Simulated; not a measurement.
# Se2Cr, ωPBEh: a self-consistent calculation at fixed positions

Program: an electronic-structure code (development build), plane waves with its own PAW datasets. The cell matches entry 4342498 of the Crystallography Open Database, at 0.991 times its volume per atom.

## Input

Lengths are in Å, energies in eV and positions fractional. Keys for the starting density, mixing and convergence are left out.

```yaml
crystal:
  lattice:
    - [3.075527, 1.796969, 0.0]
    - [3.075527, -1.796969, 0.0]
    - [1.040042, 0.0, -11.388456]
  atoms:
    - { symbol: Se, position: [0.3142, 0.3142, 0.124], spin: 0.0 }
    - { symbol: Se, position: [0.6858, 0.6858, 0.876], spin: 0.0 }
    - { symbol: Cr, position: [0.0, 0.0, 0.0], spin: 3.0 }
kpoints:
  mp_grid: { grid: [4, 4, 1], shift: [0, 0, 0] }
magnetization:
  spin_polarized: true
scf:
  occupations: { method: methfessel_paxton, width: 0.0308 }
hamiltonian:
  pseudopotentials: { kind: paw }
  xc: wpbeh
basis:
  ecutwfc: 420
```

## Result

The hybrid ran on the mesh above. Its free energy and density were then corrected to a 6×6×2 mesh, by adding the change that a PBE run showed between the two meshes.

- Free energy: -14319.3465 eV per cell, -4773.1155 eV per atom (its zero depends on the PAW datasets)
- Valence electrons: 46
- k-points at the start of the run: 7
- Spin: collinear
- Total spin moment of the cell: about 2.1 μB

Electrons near each atom are the smooth valence density's integral over a sphere (radii in Å: Se 1.40, Cr 1.40). The spheres may overlap, only waves up to 11 Å⁻¹ are summed, and the values aren't ionic charges. The spin moments are the program's own, from other spheres that don't overlap.

| Atom | Electrons | Spin moment, μB |
|---|---|---|
| Se 1 | 15.01 | -0.33 |
| Se 2 | 15.01 | -0.33 |
| Cr 3 | 13.41 | 2.95 |

Long-wave Fourier components of the smooth valence density, as the integral over the cell of the density times exp(-iG·r), in electrons:

| h k l | d, Å | Re | Im |
|---|---|---|---|
| 0 0 1 | 11.389 | 35.5 | 0.00 |
| 0 0 2 | 5.694 | 12.6 | 0.00 |
| 0 0 3 | 3.796 | -6.42 | 0.00 |
| 0 1 0 | 3.100 | 0.83 | 0.00 |
| 1 0 0 | 3.100 | 0.83 | 0.00 |
| 1 1 0 | 3.063 | -5.76 | 0.00 |
| 1 1 1 | 3.027 | 9.73 | 0.00 |
| 0 1 1 | 3.026 | -10.8 | 0.00 |
| 1 0 1 | 3.026 | -10.8 | 0.00 |
| 0 1 -1 | 2.957 | 17.1 | 0.00 |
| 1 0 -1 | 2.957 | 17.1 | 0.00 |
| 1 1 -1 | 2.892 | -12.1 | 0.00 |
| 0 0 4 | 2.847 | -11.9 | 0.00 |
| 1 1 2 | 2.806 | 23.7 | 0.00 |

This state isn't known to be the ground state. The atoms' spin moments are those before the correction to the finer mesh.
